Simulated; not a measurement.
# Sm2H4, r2SCAN: a self-consistent calculation at fixed positions

Program: an electronic-structure code (development build), plane waves with its own PAW datasets. The cell is a slab in vacuum. It was generated, and needn't be a real material.

## Input

Lengths are in Å, energies in eV and positions fractional. Keys for the starting density, mixing and convergence are left out.

```yaml
crystal:
  lattice:
    - [3.780416, 0.0, 0.0]
    - [1.874331, -3.261532, 0.0]
    - [0.0, 0.0, 18.13866]
  atoms:
    - { symbol: Sm, position: [0.162917, 0.167358, 0.085742] }
    - { symbol: Sm, position: [0.48731, 0.526408, 0.261674] }
    - { symbol: H, position: [0.489827, 0.518674, 0.127507] }
    - { symbol: H, position: [0.81449, 0.869543, 0.299114] }
    - { symbol: H, position: [0.807326, 0.861334, 0.0442] }
    - { symbol: H, position: [0.149642, 0.196482, 0.211941] }
kpoints:
  mp_grid: { grid: [6, 6, 1], shift: [0.0, 0.0, 0.0] }
magnetization:
  spin_polarized: false
scf:
  occupations: { method: fermi_dirac }
  lower_state_search: standard
hamiltonian:
  pseudopotentials: { kind: paw }
  xc: r2scan
basis:
  ecutwfc: 500
```

## Result

- Free energy: -16573.1953 eV per cell, -2762.1992 eV per atom (its zero depends on the PAW datasets)
- Energy extrapolated to zero smearing: -16573.0242 eV per cell
- Valence electrons: 36
- k-points at the start of the run: 20
- Spin: not polarised

Electrons near each atom are the smooth valence density's integral over a sphere (radii in Å: Sm 1.40, H 0.66). The spheres may overlap, only waves up to 11 Å⁻¹ are summed, and the values aren't ionic charges.

| Atom | Electrons |
|---|---|
| Sm 1 | 13.70 |
| Sm 2 | 13.69 |
| H 3 | 0.70 |
| H 4 | 0.69 |
| H 5 | 0.69 |
| H 6 | 0.69 |

Long-wave Fourier components of the smooth valence density, as the integral over the cell of the density times exp(-iG·r), in electrons:

| h k l | d, Å | Re | Im |
|---|---|---|---|
| 0 0 1 | 18.139 | 13.9 | -26.6 |
| 0 0 2 | 9.069 | -8.51 | -12.3 |
| 0 0 3 | 6.046 | 2.26 | -0.34 |
| 0 0 4 | 4.535 | 5.10 | -14.1 |
| 0 0 5 | 3.628 | -13.4 | -14.6 |
| 1 0 0 | 3.278 | -4.12 | -7.78 |
| 1 1 0 | 3.264 | 4.34 | -8.08 |
| 0 1 0 | 3.261 | -3.92 | -5.88 |
| 1 0 1 | 3.225 | 0.04 | 0.06 |
| 1 0 -1 | 3.225 | 9.01 | -12.8 |
| 1 1 1 | 3.212 | -8.98 | -13.1 |
| 1 1 -1 | 3.212 | 0.33 | -0.01 |
| 0 1 1 | 3.210 | 1.95 | -0.33 |
| 0 1 -1 | 3.210 | 6.91 | -12.9 |

This state isn't known to be the ground state. Spin polarisation was switched off, and a magnetic state may lie much lower.
